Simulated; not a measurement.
# InO2Tb2, a composed functional: a self-consistent calculation at fixed positions

Program: an electronic-structure code (development build), plane waves with its own PAW datasets. The cell is a known structure type with other elements put in, then strained and with its atoms displaced. It was generated, and needn't be a real material.

## Input

Lengths are in Å, energies in eV and positions fractional. Keys for the starting density, mixing and convergence are left out.

```yaml
crystal:
  lattice:
    - [-0.084636, 3.871405, 0.011622]
    - [3.937604, -0.084636, 0.075112]
    - [1.80774, 1.875011, -6.152677]
  atoms:
    - { symbol: In, position: [0.001985, 0.986869, 0.987503] }
    - { symbol: O, position: [0.225448, 0.744165, 0.509457] }
    - { symbol: O, position: [0.727939, 0.227389, 0.500857] }
    - { symbol: Tb, position: [0.312583, 0.361996, 0.326414] }
    - { symbol: Tb, position: [0.695701, 0.649431, 0.672584] }
kpoints:
  mp_grid: { grid: [5, 5, 3], shift: [0.5, 0.5, 0.0] }
magnetization:
  spin_polarized: false
scf:
  occupations: { method: fermi_dirac }
  lower_state_search: standard
hamiltonian:
  pseudopotentials: { kind: paw }
  xc: { exchange: r2scan, correlation: pbe }
basis:
  ecutwfc: 500
```

## Result

- Free energy: -26656.0796 eV per cell, -5331.2159 eV per atom (its zero depends on the PAW datasets)
- Energy extrapolated to zero smearing: -26656.0095 eV per cell
- Valence electrons: 63
- k-points at the start of the run: 38
- Spin: not polarised

Electrons near each atom are the smooth valence density's integral over a sphere (radii in Å: In 1.40, O 0.95, Tb 1.40). The spheres may overlap, only waves up to 11 Å⁻¹ are summed, and the values aren't ionic charges.

| Atom | Electrons |
|---|---|
| In 1 | 11.43 |
| O 2 | 5.84 |
| O 3 | 5.80 |
| Tb 4 | 16.95 |
| Tb 5 | 17.08 |

Long-wave Fourier components of the smooth valence density, as its integral over the cell times exp(-iG·r), in electrons:

| h k l | d, Å | Re | Im |
|---|---|---|---|
| 0 0 1 | 6.192 | -15.4 | 1.22 |
| 0 1 0 | 3.791 | -7.23 | 1.38 |
| 0 1 1 | 3.707 | -2.91 | 1.74 |
| 1 0 0 | 3.700 | -0.60 | 0.17 |
| 1 0 1 | 3.685 | -8.53 | 0.98 |
| 0 0 2 | 3.096 | 3.70 | 0.54 |
| 0 1 -1 | 2.904 | 29.3 | -0.84 |
| 1 0 -1 | 2.833 | 28.9 | -1.33 |
| 1 -1 0 | 2.820 | 19.3 | -0.96 |
| 1 0 2 | 2.813 | 28.1 | 0.60 |
| 0 1 2 | 2.794 | 29.7 | 1.08 |
| 1 1 1 | 2.700 | 19.5 | -1.94 |
| 1 -1 1 | 2.588 | 10.9 | 0.06 |
| 1 -1 -1 | 2.545 | 0.11 | -0.49 |

This state isn't known to be the ground state.
